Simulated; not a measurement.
# Rh4Ho2, PBE: a self-consistent calculation at fixed positions

Program: an electronic-structure code (development build), plane waves with its own PAW datasets. The cell is a known structure type with other elements put in, at an estimated volume. It was generated, and needn't be a real material.

## Input

Lengths are in Å, energies in eV and positions fractional. Keys for the starting density, mixing and convergence are left out.

```yaml
crystal:
  lattice:
    - [0.0, 3.819294, 3.819294]
    - [3.819294, 0.0, 3.819294]
    - [3.819294, 3.819294, 0.0]
  atoms:
    - { symbol: Rh, position: [0.625, 0.625, 0.625] }
    - { symbol: Rh, position: [0.125, 0.625, 0.625] }
    - { symbol: Rh, position: [0.625, 0.625, 0.125] }
    - { symbol: Rh, position: [0.625, 0.125, 0.625] }
    - { symbol: Ho, position: [0.0, 0.0, 0.0] }
    - { symbol: Ho, position: [0.25, 0.25, 0.25] }
kpoints:
  mp_grid: { grid: [4, 4, 4], shift: [0.0, 0.0, 0.0] }
magnetization:
  spin_polarized: false
scf:
  occupations: { method: cold, width: 0.0725 }
  lower_state_search: "off"
hamiltonian:
  pseudopotentials: { kind: paw }
  xc: pbe
basis:
  ecutwfc: 420
```

## Result

- Free energy: -48248.1110 eV per cell, -8041.3518 eV per atom (its zero depends on the PAW datasets)
- Energy extrapolated to zero smearing: -48248.1142 eV per cell
- Valence electrons: 110
- k-points at the start of the run: 8
- Spin: not polarised

Electrons near each atom are the smooth valence density's integral over a sphere (radii in Å: Rh 1.40, Ho 1.40). The spheres may overlap, only waves up to 11 Å⁻¹ are summed, and the values aren't ionic charges.

| Atom | Electrons |
|---|---|
| Rh 1 | 16.28 |
| Rh 2 | 16.28 |
| Rh 3 | 16.28 |
| Rh 4 | 16.28 |
| Ho 5 | 18.98 |
| Ho 6 | 18.98 |

Long-wave Fourier components of the smooth valence density, as its integral over the cell times exp(-iG·r), in electrons:

| h k l | d, Å | Re | Im |
|---|---|---|---|
| 0 1 0 | 4.410 | -2.54 | 2.54 |
| 1 0 0 | 4.410 | -2.54 | 2.54 |
| 0 0 1 | 4.410 | -2.54 | 2.54 |
| 1 1 1 | 4.410 | -2.54 | -2.54 |
| 1 -1 0 | 2.701 | 25.0 | 0.00 |
| 0 1 -1 | 2.701 | 25.0 | 0.00 |
| 1 0 -1 | 2.701 | 25.0 | 0.00 |
| 1 2 1 | 2.701 | 25.0 | 0.00 |
| 2 1 1 | 2.701 | 25.0 | 0.00 |
| 1 1 2 | 2.701 | 25.0 | 0.00 |
| 0 2 1 | 2.303 | 22.5 | 22.5 |
| 1 1 -1 | 2.303 | 22.5 | -22.5 |
| 1 2 0 | 2.303 | 22.5 | 22.5 |
| 1 -1 1 | 2.303 | 22.5 | -22.5 |

This state isn't known to be the ground state.
